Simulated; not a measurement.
# Ir2CB2Ce, PBE0: a self-consistent calculation at fixed positions

Program: an electronic-structure code (development build), plane waves with its own PAW datasets. The cell is strained, with displaced atoms. It was generated, and needn't be a real material.

## Input

Lengths are in Å, energies in eV and positions fractional. Keys for the starting density, mixing and convergence are left out.

```yaml
crystal:
  lattice:
    - [0.000367, 3.831604, -0.000167]
    - [3.831834, 0.000367, -0.000976]
    - [1.917413, 1.916209, -5.15635]
  atoms:
    - { symbol: Ir, position: [0.76758, 0.284664, 0.508996] }
    - { symbol: Ir, position: [0.231975, 0.738282, 0.499241] }
    - { symbol: C, position: [0.970235, 0.991235, 0.001551] }
    - { symbol: B, position: [0.164492, 0.143007, 0.714991] }
    - { symbol: B, position: [0.84974, 0.86675, 0.275927] }
    - { symbol: Ce, position: [0.524398, 0.455949, 0.001826] }
kpoints:
  mp_grid: { grid: [3, 3, 2], shift: [0, 0, 0] }
magnetization:
  spin_polarized: false
scf:
  occupations: { method: fermi_dirac }
hamiltonian:
  pseudopotentials: { kind: paw }
  xc: pbe0
basis:
  ecutwfc: 420
```

## Result

The hybrid ran on the mesh above. Its free energy and density were then corrected to a 5×5×4 mesh, by adding the change that a PBE run showed between the two meshes.

- Free energy: -31012.1721 eV per cell, -5168.6954 eV per atom (its zero depends on the PAW datasets)
- Valence electrons: 56
- k-points at the start of the run: 10
- Spin: not polarised

Electrons near each atom are the smooth valence density's integral over a sphere (radii in Å: Ir 1.40, C 1.06, B 1.15, Ce 1.40). The spheres may overlap, only waves up to 11 Å⁻¹ are summed, and the values aren't ionic charges.

| Atom | Electrons |
|---|---|
| Ir 1 | 16.45 |
| Ir 2 | 16.44 |
| C 3 | 4.34 |
| B 4 | 3.54 |
| B 5 | 3.63 |
| Ce 6 | 9.26 |

Long-wave Fourier components of the smooth valence density, as its integral over the cell times exp(-iG·r), in electrons:

| h k l | d, Å | Re | Im |
|---|---|---|---|
| 0 0 1 | 5.156 | -17.3 | 0.58 |
| 0 1 1 | 3.592 | 3.45 | -1.86 |
| 1 0 1 | 3.592 | -3.78 | 1.54 |
| 1 0 0 | 3.592 | 1.50 | 1.39 |
| 0 1 0 | 3.591 | -3.90 | -1.29 |
| 1 1 1 | 2.710 | -8.92 | 2.48 |
| 1 -1 0 | 2.709 | -10.0 | -2.64 |
| 0 0 2 | 2.578 | 20.0 | -1.12 |
| 0 1 2 | 2.559 | -6.21 | -0.36 |
| 1 0 2 | 2.559 | 0.12 | 0.73 |
| 1 0 -1 | 2.558 | -4.34 | 0.99 |
| 0 1 -1 | 2.558 | -0.83 | -0.73 |
| 1 1 2 | 2.399 | 18.7 | -1.11 |
| 1 -1 -1 | 2.398 | 18.9 | 0.74 |

This state isn't known to be the ground state.
